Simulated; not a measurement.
# CB2TbNi2, PBE: a self-consistent calculation at fixed positions

Program: an electronic-structure code (development build), plane waves with its own PAW datasets. The cell is a slab in vacuum. It was generated, and needn't be a real material.

## Input

Lengths are in Å, energies in eV and positions fractional. Keys for the starting density, mixing and convergence are left out.

```yaml
crystal:
  lattice:
    - [3.52575, 0.0, 0.0]
    - [1.736168, 5.511533, 0.0]
    - [0.0, 0.0, 10.512919]
  atoms:
    - { symbol: C, position: [0.940404, 0.071355, 0.120904] }
    - { symbol: B, position: [0.064704, 0.832051, 0.165513] }
    - { symbol: B, position: [0.827324, 0.336847, 0.085583] }
    - { symbol: Tb, position: [0.380588, 0.175583, 0.284886] }
    - { symbol: Ni, position: [0.241358, 0.517442, 0.020553] }
    - { symbol: Ni, position: [0.691468, 0.606625, 0.200203] }
kpoints:
  mp_grid: { grid: [5, 3, 1], shift: [0.5, 0.5, 0.0] }
magnetization:
  spin_polarized: false
scf:
  occupations: { method: fermi_dirac }
  lower_state_search: "off"
hamiltonian:
  pseudopotentials: { kind: paw }
  xc: pbe
basis:
  ecutwfc: 420
```

## Result

- Free energy: -22178.0323 eV per cell, -3696.3387 eV per atom (its zero depends on the PAW datasets)
- Energy extrapolated to zero smearing: -22177.5757 eV per cell
- Valence electrons: 65
- k-points at the start of the run: 8
- Spin: not polarised

Electrons near each atom are the smooth valence density's integral over a sphere (radii in Å: C 1.06, B 1.15, Tb 1.40, Ni 1.38). The spheres may overlap, only waves up to 11 Å⁻¹ are summed, and the values aren't ionic charges.

| Atom | Electrons |
|---|---|
| C 1 | 4.16 |
| B 2 | 3.25 |
| B 3 | 3.26 |
| Tb 4 | 16.90 |
| Ni 5 | 17.42 |
| Ni 6 | 17.77 |

Long-wave Fourier components of the smooth valence density, as its integral over the cell times exp(-iG·r), in electrons:

| h k l | d, Å | Re | Im |
|---|---|---|---|
| 0 0 1 | 10.513 | 25.7 | -43.1 |
| 0 1 0 | 5.511 | -19.0 | -3.56 |
| 0 0 2 | 5.256 | -11.7 | -14.7 |
| 0 1 1 | 4.881 | -23.0 | 10.8 |
| 0 1 -1 | 4.881 | -15.4 | 0.91 |
| 0 1 2 | 3.804 | -1.52 | 14.2 |
| 0 1 -2 | 3.804 | -20.9 | -7.19 |
| 0 0 3 | 3.504 | 6.17 | 9.61 |
| 1 0 0 | 3.363 | -8.86 | -7.66 |
| 1 1 0 | 3.353 | -10.5 | 4.28 |
| 1 0 1 | 3.203 | 7.37 | 3.71 |
| 1 0 -1 | 3.203 | 0.84 | -16.6 |
| 1 1 1 | 3.195 | -1.75 | 19.8 |
| 1 1 -1 | 3.195 | 11.7 | -3.86 |

This state isn't known to be the ground state.
